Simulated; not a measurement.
# B6Ir8, r2SCAN: a self-consistent calculation at fixed positions

Program: an electronic-structure code (development build), plane waves with its own PAW datasets. The cell is a known structure type with other elements put in, at an estimated volume. It was generated, and needn't be a real material.

## Input

Lengths are in Å, energies in eV and positions fractional. Keys for the starting density, mixing and convergence are left out.

```yaml
crystal:
  lattice:
    - [3.447445, 2.616877, 0.0]
    - [3.447445, -2.616877, 0.0]
    - [1.931485, 0.0, -8.161212]
  atoms:
    - { symbol: B, position: [0.1554, 0.3094, 0.5604] }
    - { symbol: B, position: [0.6906, 0.8446, 0.9396] }
    - { symbol: B, position: [0.8446, 0.6906, 0.4396] }
    - { symbol: B, position: [0.3094, 0.1554, 0.0604] }
    - { symbol: Ir, position: [0.7719, 0.6329, 0.7136] }
    - { symbol: Ir, position: [0.3671, 0.2281, 0.7864] }
    - { symbol: Ir, position: [0.2281, 0.3671, 0.2864] }
    - { symbol: Ir, position: [0.6329, 0.7719, 0.2136] }
    - { symbol: B, position: [0.9358, 0.0642, 0.75] }
    - { symbol: B, position: [0.0642, 0.9358, 0.25] }
    - { symbol: Ir, position: [0.2923, 0.7961, 0.5165] }
    - { symbol: Ir, position: [0.2039, 0.7077, 0.9835] }
    - { symbol: Ir, position: [0.7077, 0.2039, 0.4835] }
    - { symbol: Ir, position: [0.7961, 0.2923, 0.0165] }
kpoints:
  mp_grid: { grid: [4, 4, 3], shift: [0.5, 0.5, 0.5] }
magnetization:
  spin_polarized: false
scf:
  occupations: { method: fermi_dirac, width: 0.0141 }
  lower_state_search: "off"
hamiltonian:
  pseudopotentials: { kind: paw }
  xc: r2scan
basis:
  ecutwfc: 500
```

## Result

- Free energy: -96527.0202 eV per cell, -6894.7872 eV per atom (its zero depends on the PAW datasets)
- Energy extrapolated to zero smearing: -96527.0176 eV per cell
- Valence electrons: 154
- k-points at the start of the run: 16
- Spin: not polarised

Electrons near each atom are the smooth valence density's integral over a sphere (radii in Å: B 1.15, Ir 1.40). The spheres may overlap, only waves up to 11 Å⁻¹ are summed, and the values aren't ionic charges.

| Atom | Electrons |
|---|---|
| B 1 | 3.32 |
| B 2 | 3.32 |
| B 3 | 3.32 |
| B 4 | 3.32 |
| Ir 5 | 16.48 |
| Ir 6 | 16.48 |
| Ir 7 | 16.48 |
| Ir 8 | 16.48 |
| B 9 | 2.97 |
| B 10 | 2.97 |
| Ir 11 | 16.40 |
| Ir 12 | 16.40 |
| Ir 13 | 16.40 |
| Ir 14 | 16.40 |

Long-wave Fourier components of the smooth valence density, as its integral over the cell times exp(-iG·r), in electrons:

| h k l | d, Å | Re | Im |
|---|---|---|---|
| 0 1 0 | 4.127 | -8.65 | 0.00 |
| 1 0 0 | 4.127 | -8.65 | 0.00 |
| 0 0 2 | 4.081 | 5.78 | 0.00 |
| 0 1 1 | 3.913 | -3.13 | 0.00 |
| 1 0 1 | 3.913 | 3.13 | 0.00 |
| 0 1 -1 | 3.489 | -7.74 | 0.00 |
| 1 0 -1 | 3.489 | 7.74 | 0.00 |
| 1 1 0 | 3.355 | -2.01 | 0.00 |
| 0 1 2 | 3.132 | 20.6 | 0.00 |
| 1 0 2 | 3.132 | 20.6 | 0.00 |
| 1 1 2 | 2.946 | 40.6 | 0.00 |
| 0 1 -2 | 2.716 | -3.67 | 0.00 |
| 1 0 -2 | 2.716 | -3.67 | 0.00 |
| 1 -1 0 | 2.617 | -8.50 | 0.00 |

This state isn't known to be the ground state.
